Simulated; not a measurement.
# SbKF6Cs2, PBE: a self-consistent calculation at fixed positions

Program: an electronic-structure code (development build), plane waves with its own PAW datasets. The cell is a known structure type with other elements put in, then strained and with its atoms displaced. It was generated, and needn't be a real material.

## Input

Lengths are in Å, energies in eV and positions fractional. Keys for the starting density, mixing and convergence are left out.

```yaml
crystal:
  lattice:
    - [0.020698, 4.8673, 4.718456]
    - [4.867151, -0.014699, 4.753854]
    - [4.809901, 4.845448, 0.04255]
  atoms:
    - { symbol: Sb, position: [0.999959, 0.998314, 0.00645] }
    - { symbol: K, position: [0.495581, 0.518283, 0.484648] }
    - { symbol: F, position: [0.749918, 0.21718, 0.264865] }
    - { symbol: F, position: [0.241854, 0.772124, 0.232249] }
    - { symbol: F, position: [0.220931, 0.748807, 0.787202] }
    - { symbol: F, position: [0.765793, 0.238595, 0.751897] }
    - { symbol: F, position: [0.251961, 0.245816, 0.766841] }
    - { symbol: F, position: [0.774993, 0.763722, 0.222013] }
    - { symbol: Cs, position: [0.254866, 0.246741, 0.243541] }
    - { symbol: Cs, position: [0.754826, 0.766647, 0.744723] }
kpoints:
  mp_grid: { grid: [3, 3, 4], shift: [0.0, 0.5, 0.0] }
magnetization:
  spin_polarized: false
scf:
  occupations: { method: fermi_dirac, width: 0.037 }
  lower_state_search: "off"
hamiltonian:
  pseudopotentials: { kind: paw }
  xc: pbe
basis:
  ecutwfc: 420
```

## Result

- Free energy: -24223.2858 eV per cell, -2422.3286 eV per atom (its zero depends on the PAW datasets)
- Energy extrapolated to zero smearing: -24223.2858 eV per cell
- Valence electrons: 84
- k-points at the start of the run: 19
- Spin: not polarised

Electrons near each atom are the smooth valence density's integral over a sphere (radii in Å: Sb 1.40, K 1.40, F 0.96, Cs 1.40). The spheres may overlap, only waves up to 11 Å⁻¹ are summed, and the values aren't ionic charges.

| Atom | Electrons |
|---|---|
| Sb 1 | 12.72 |
| K 2 | 7.93 |
| F 3 | 6.66 |
| F 4 | 6.67 |
| F 5 | 6.66 |
| F 6 | 6.65 |
| F 7 | 6.66 |
| F 8 | 6.68 |
| Cs 9 | 6.68 |
| Cs 10 | 6.68 |

Long-wave Fourier components of the smooth valence density, as its integral over the cell times exp(-iG·r), in electrons:

| h k l | d, Å | Re | Im |
|---|---|---|---|
| 0 1 0 | 5.585 | 9.15 | 0.90 |
| 1 1 1 | 5.563 | 5.30 | -0.39 |
| 1 0 0 | 5.529 | 8.00 | -0.20 |
| 0 0 1 | 5.497 | 8.50 | -1.14 |
| 1 0 1 | 4.864 | 20.2 | -1.60 |
| 0 1 1 | 4.828 | 20.4 | 0.59 |
| 1 1 0 | 4.714 | 20.1 | 3.60 |
| 1 -1 0 | 3.439 | 11.4 | 0.24 |
| 1 1 2 | 3.413 | 11.0 | 0.42 |
| 1 2 1 | 3.401 | 11.2 | -2.23 |
| 2 1 1 | 3.388 | 11.0 | 3.20 |
| 0 1 -1 | 3.382 | 10.7 | 3.55 |
| 1 0 -1 | 3.346 | 11.5 | -2.93 |
| 1 -1 1 | 2.932 | 3.44 | -2.02 |

This state isn't known to be the ground state.
